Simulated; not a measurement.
# Sr2Ni4Mo8, a composed functional +U: a self-consistent calculation at fixed positions

Program: an electronic-structure code (development build), plane waves with its own PAW datasets. The cell is disordered. It was generated, and needn't be a real material.

## Input

Lengths are in Å, energies in eV and positions fractional. Keys for the starting density, mixing and convergence are left out.

```yaml
crystal:
  lattice:
    - [6.591727, 1.22733, -0.1696]
    - [-0.066947, 5.663484, -1.172955]
    - [0.081322, -1.19481, 6.393786]
  atoms:
    - { symbol: Sr, position: [0.638044, 0.517869, 0.575929] }
    - { symbol: Sr, position: [0.074594, 0.701946, 0.21856] }
    - { symbol: Ni, position: [0.895147, 0.827504, 0.738539] }
    - { symbol: Ni, position: [0.401957, 0.961703, 0.299272] }
    - { symbol: Ni, position: [0.312273, 0.835704, 0.547164] }
    - { symbol: Ni, position: [0.195137, 0.581521, 0.66939] }
    - { symbol: Mo, position: [0.692844, 0.729725, 0.084018] }
    - { symbol: Mo, position: [0.414389, 0.929603, 0.910445] }
    - { symbol: Mo, position: [0.598669, 0.048007, 0.632847] }
    - { symbol: Mo, position: [0.87571, 0.302278, 0.833441] }
    - { symbol: Mo, position: [0.032876, 0.232366, 0.468592] }
    - { symbol: Mo, position: [0.415758, 0.466175, 0.91906] }
    - { symbol: Mo, position: [0.056825, 0.079772, 0.057831] }
    - { symbol: Mo, position: [0.37548, 0.340505, 0.246142] }
kpoints:
  mp_grid: { grid: [3, 4, 3], shift: [0.5, 0.0, 0.5] }
magnetization:
  spin_polarized: false
scf:
  occupations: { method: cold, width: 0.1192 }
  lower_state_search: "off"
hamiltonian:
  pseudopotentials: { kind: paw }
  xc: { exchange: r2scan, correlation: pbesol }
  hubbard:
    projectors: all-electron-ortho-atomic
    sites: [{ species: Ni, l: d, u_eff: 3.87 }]
basis:
  ecutwfc: 500
```

## Result

- Free energy: -70295.9069 eV per cell, -5021.1362 eV per atom (its zero depends on the PAW datasets)
- Energy extrapolated to zero smearing: -70295.9061 eV per cell
- Valence electrons: 204
- k-points at the start of the run: 19
- Spin: not polarised

Electrons near each atom are the smooth valence density's integral over a sphere (radii in Å: Sr 1.40, Ni 1.38, Mo 1.40). The spheres may overlap, only waves up to 11 Å⁻¹ are summed, and the values aren't ionic charges.

| Atom | Electrons |
|---|---|
| Sr 1 | 8.66 |
| Sr 2 | 8.58 |
| Ni 3 | 18.10 |
| Ni 4 | 18.54 |
| Ni 5 | 18.46 |
| Ni 6 | 18.31 |
| Mo 7 | 12.98 |
| Mo 8 | 13.28 |
| Mo 9 | 13.03 |
| Mo 10 | 13.09 |
| Mo 11 | 12.86 |
| Mo 12 | 13.00 |
| Mo 13 | 13.04 |
| Mo 14 | 12.94 |

Eigenvalues of the Hubbard occupation matrices (for one spin):

- Ni 3 3d: 0.86 0.88 0.90 0.92 0.94
- Ni 4 3d: 0.85 0.88 0.90 0.92 0.94
- Ni 5 3d: 0.86 0.89 0.91 0.93 0.94
- Ni 6 3d: 0.85 0.88 0.90 0.91 0.94

Long-wave Fourier components of the smooth valence density, as its integral over the cell times exp(-iG·r), in electrons:

| h k l | d, Å | Re | Im |
|---|---|---|---|
| 1 0 0 | 6.605 | -11.0 | -29.1 |
| 0 0 1 | 6.018 | -7.34 | 23.0 |
| 0 1 0 | 5.276 | 18.0 | 21.6 |
| 0 1 -1 | 5.014 | 9.09 | 6.03 |
| 1 1 0 | 4.508 | -1.60 | -8.35 |
| 1 0 1 | 4.496 | -15.5 | 29.9 |
| 1 0 -1 | 4.402 | 17.0 | 1.21 |
| 1 1 -1 | 4.299 | 19.3 | -16.6 |
| 1 -1 0 | 3.821 | -13.5 | 7.43 |
| 1 -1 1 | 3.746 | 19.3 | -15.2 |
| 0 1 1 | 3.384 | -16.9 | -16.2 |
| 2 0 0 | 3.302 | 8.25 | 28.3 |
| 0 1 -2 | 3.181 | -21.5 | -12.0 |
| 1 1 1 | 3.170 | -23.9 | 15.9 |

This state isn't known to be the ground state.
